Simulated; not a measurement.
# Mo4S8Ga, RPBE: a self-consistent calculation at fixed positions

Program: an electronic-structure code (development build), plane waves with its own PAW datasets. The cell is a known structure type with other elements put in, at an estimated volume. It was generated, and needn't be a real material.

## Input

Lengths are in Å, energies in eV and positions fractional. Keys for the starting density, mixing and convergence are left out.

```yaml
crystal:
  lattice:
    - [0.0, 6.811725, 0.0]
    - [3.436076, -3.405863, 4.837886]
    - [3.436076, 3.405863, -4.837886]
  atoms:
    - { symbol: Mo, position: [0.703, 0.897, 0.103] }
    - { symbol: Mo, position: [0.091, 0.897, 0.103] }
    - { symbol: Mo, position: [0.101, 0.892, 0.69] }
    - { symbol: Mo, position: [0.101, 0.31, 0.108] }
    - { symbol: S, position: [0.405, 0.141, 0.859] }
    - { symbol: S, position: [0.877, 0.141, 0.859] }
    - { symbol: S, position: [0.869, 0.155, 0.417] }
    - { symbol: S, position: [0.869, 0.583, 0.845] }
    - { symbol: S, position: [0.923, 0.642, 0.358] }
    - { symbol: S, position: [0.361, 0.642, 0.358] }
    - { symbol: S, position: [0.37, 0.644, 0.904] }
    - { symbol: S, position: [0.37, 0.096, 0.356] }
    - { symbol: Ga, position: [0.5, 0.5, 0.5] }
kpoints:
  mp_grid: { grid: [3, 3, 3], shift: [0.0, 0.0, 0.0] }
magnetization:
  spin_polarized: false
scf:
  occupations: { method: fermi_dirac }
  lower_state_search: "off"
hamiltonian:
  pseudopotentials: { kind: paw }
  xc: rpbe
basis:
  ecutwfc: 420
```

## Result

- Free energy: -30894.1530 eV per cell, -2376.4733 eV per atom (its zero depends on the PAW datasets)
- Energy extrapolated to zero smearing: -30894.0611 eV per cell
- Valence electrons: 117
- k-points at the start of the run: 8
- Spin: not polarised

Electrons near each atom are the smooth valence density's integral over a sphere (radii in Å: Mo 1.40, S 1.32, Ga 1.40). The spheres may overlap, only waves up to 11 Å⁻¹ are summed, and the values aren't ionic charges.

| Atom | Electrons |
|---|---|
| Mo 1 | 12.92 |
| Mo 2 | 12.92 |
| Mo 3 | 13.02 |
| Mo 4 | 13.02 |
| S 5 | 5.57 |
| S 6 | 5.57 |
| S 7 | 5.58 |
| S 8 | 5.58 |
| S 9 | 5.49 |
| S 10 | 5.49 |
| S 11 | 5.44 |
| S 12 | 5.44 |
| Ga 13 | 12.25 |

Long-wave Fourier components of the smooth valence density, as the integral over the cell of the density times exp(-iG·r), in electrons:

| h k l | d, Å | Re | Im |
|---|---|---|---|
| 0 0 1 | 5.603 | 11.5 | -9.92 |
| 0 1 0 | 5.603 | 11.5 | 9.92 |
| 1 0 0 | 5.570 | 14.2 | -9.57 |
| 1 -1 1 | 5.570 | 14.2 | 9.57 |
| 0 1 -1 | 4.838 | 18.7 | 0.48 |
| 1 -1 0 | 4.838 | 18.4 | 0.00 |
| 1 0 1 | 4.838 | 18.4 | 0.00 |
| 0 1 1 | 3.436 | 12.8 | 0.00 |
| 1 0 -1 | 3.421 | 13.1 | 0.94 |
| 1 1 0 | 3.421 | 13.1 | 0.94 |
| 1 -2 1 | 3.421 | 13.1 | -0.94 |
| 1 -1 2 | 3.421 | 13.1 | -0.94 |
| 2 -1 1 | 3.406 | 14.4 | 0.00 |
| 1 0 2 | 2.924 | -14.7 | -10.7 |

This state isn't known to be the ground state.
